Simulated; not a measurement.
# Pb2Lu2, a composed functional: a self-consistent calculation at fixed positions

Program: an electronic-structure code (development build), plane waves with its own PAW datasets. The cell is a known structure type with other elements put in, at an estimated volume. It was generated, and needn't be a real material.

## Input

Lengths are in Å, energies in eV and positions fractional. Keys for the starting density, mixing and convergence are left out.

```yaml
crystal:
  lattice:
    - [0.0, 4.607948, 0.0]
    - [4.607948, 0.0, 0.0]
    - [2.303974, 2.303974, -5.292247]
  atoms:
    - { symbol: Pb, position: [0.5, 0.5, 0.0] }
    - { symbol: Pb, position: [0.25, 0.75, 0.5] }
    - { symbol: Lu, position: [0.0, 0.0, 0.0] }
    - { symbol: Lu, position: [0.75, 0.25, 0.5] }
kpoints:
  mp_grid: { grid: [3, 3, 2], shift: [0, 0, 0] }
magnetization:
  spin_polarized: false
scf:
  occupations: { method: gaussian, width: 0.2866 }
hamiltonian:
  pseudopotentials: { kind: paw }
  xc:
    exchange: hjs_pbesol
    correlation: pbesol
    exx: { coeff: 0.197, omega: 0.21 }
basis:
  ecutwfc: 420
```

## Result

The hybrid ran on the mesh above. Its free energy and density were then corrected to a 4×4×4 mesh, by adding the change that a PBEsol run showed between the two meshes.

- Free energy: -52850.7013 eV per cell, -13212.6753 eV per atom (its zero depends on the PAW datasets)
- Valence electrons: 78
- k-points at the start of the run: 8
- Spin: not polarised

Electrons near each atom are the smooth valence density's integral over a sphere (radii in Å: Pb 1.40, Lu 1.40). The spheres may overlap, only waves up to 11 Å⁻¹ are summed, and the values aren't ionic charges.

| Atom | Electrons |
|---|---|
| Pb 1 | 12.12 |
| Pb 2 | 12.12 |
| Lu 3 | 22.74 |
| Lu 4 | 22.74 |

Long-wave Fourier components of the smooth valence density, as its integral over the cell times exp(-iG·r), in electrons:

| h k l | d, Å | Re | Im |
|---|---|---|---|
| 0 1 0 | 4.225 | 10.1 | -10.1 |
| 0 1 1 | 4.225 | 10.1 | 10.1 |
| 1 0 0 | 4.225 | 10.1 | 10.1 |
| 1 0 1 | 4.225 | 10.1 | -10.1 |
| 0 1 2 | 2.801 | 9.41 | -9.41 |
| 0 1 -1 | 2.801 | 9.42 | 9.42 |
| 1 0 2 | 2.801 | 9.41 | 9.41 |
| 1 0 -1 | 2.801 | 9.42 | -9.42 |
| 1 1 0 | 2.775 | 46.3 | 0.00 |
| 1 1 2 | 2.775 | 46.3 | 0.00 |
| 1 -1 1 | 2.775 | 46.3 | 0.00 |
| 1 -1 -1 | 2.775 | 46.3 | 0.00 |
| 0 0 2 | 2.646 | 44.7 | 0.00 |
| 0 2 1 | 2.304 | 39.2 | 0.00 |

This state isn't known to be the ground state.
